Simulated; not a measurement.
# VIr3, a composed functional: a self-consistent calculation at fixed positions

Program: an electronic-structure code (development build), plane waves with its own PAW datasets. The cell matches entry 1538096 of the Crystallography Open Database, at 1.048 times its volume per atom.

## Input

Lengths are in Å, energies in eV and positions fractional. Keys for the starting density, mixing and convergence are left out.

```yaml
crystal:
  lattice:
    - [3.8696999, 0.0, 0.0]
    - [0.0, 3.8696999, 0.0]
    - [0.0, 0.0, 3.8696999]
  atoms:
    - { symbol: V, position: [0.0, 0.0, 0.0], spin: 2.0 }
    - { symbol: Ir, position: [0.0, 0.5, 0.5], spin: -1.0 }
    - { symbol: Ir, position: [0.5, 0.0, 0.5], spin: 1.0 }
    - { symbol: Ir, position: [0.5, 0.5, 0.0], spin: -1.0 }
kpoints:
  mp_grid: { grid: [5, 5, 5], shift: [0, 0, 0] }
magnetization:
  spin_polarized: true
scf:
  occupations: { method: gaussian, width: 0.0329 }
hamiltonian:
  pseudopotentials: { kind: paw }
  xc:
    exchange: pbe
    correlation: pbe
    exx: { coeff: 0.36, omega: 0.136 }
basis:
  ecutwfc: 420
```

## Result

- Free energy: -38725.6007 eV per cell, -9681.4002 eV per atom (its zero depends on the PAW datasets)
- Energy extrapolated to zero smearing: -38725.6004 eV per cell
- Valence electrons: 64
- k-points at the start of the run: 18
- Spin: collinear
- Total spin moment of the cell: about 0.6 μB

Electrons near each atom are the smooth valence density's integral over a sphere (radii in Å: V 1.40, Ir 1.40). The spheres may overlap, only waves up to 11 Å⁻¹ are summed, and the values aren't ionic charges. The spin moments are the program's own, from other spheres that don't overlap.

| Atom | Electrons | Spin moment, μB |
|---|---|---|
| V 1 | 12.25 | 1.53 |
| Ir 2 | 16.12 | -0.54 |
| Ir 3 | 16.16 | -0.27 |
| Ir 4 | 16.16 | -0.24 |

Long-wave Fourier components of the smooth valence density, as its integral over the cell times exp(-iG·r), in electrons:

| h k l | d, Å | Re | Im |
|---|---|---|---|
| 0 0 1 | 3.870 | -2.47 | 0.00 |
| 0 1 0 | 3.870 | -2.47 | 0.00 |
| 1 0 0 | 3.870 | -2.54 | 0.00 |
| 0 1 1 | 2.736 | -1.34 | 0.00 |
| 0 1 -1 | 2.736 | -1.34 | 0.00 |
| 1 0 1 | 2.736 | -1.34 | 0.00 |
| 1 0 -1 | 2.736 | -1.34 | 0.00 |
| 1 1 0 | 2.736 | -1.34 | 0.00 |
| 1 -1 0 | 2.736 | -1.34 | 0.00 |
| 1 1 1 | 2.234 | 26.7 | 0.00 |
| 1 1 -1 | 2.234 | 26.7 | 0.00 |
| 1 -1 1 | 2.234 | 26.7 | 0.00 |
| 1 -1 -1 | 2.234 | 26.7 | 0.00 |
| 0 0 2 | 1.935 | 21.3 | 0.00 |

This state isn't known to be the ground state.
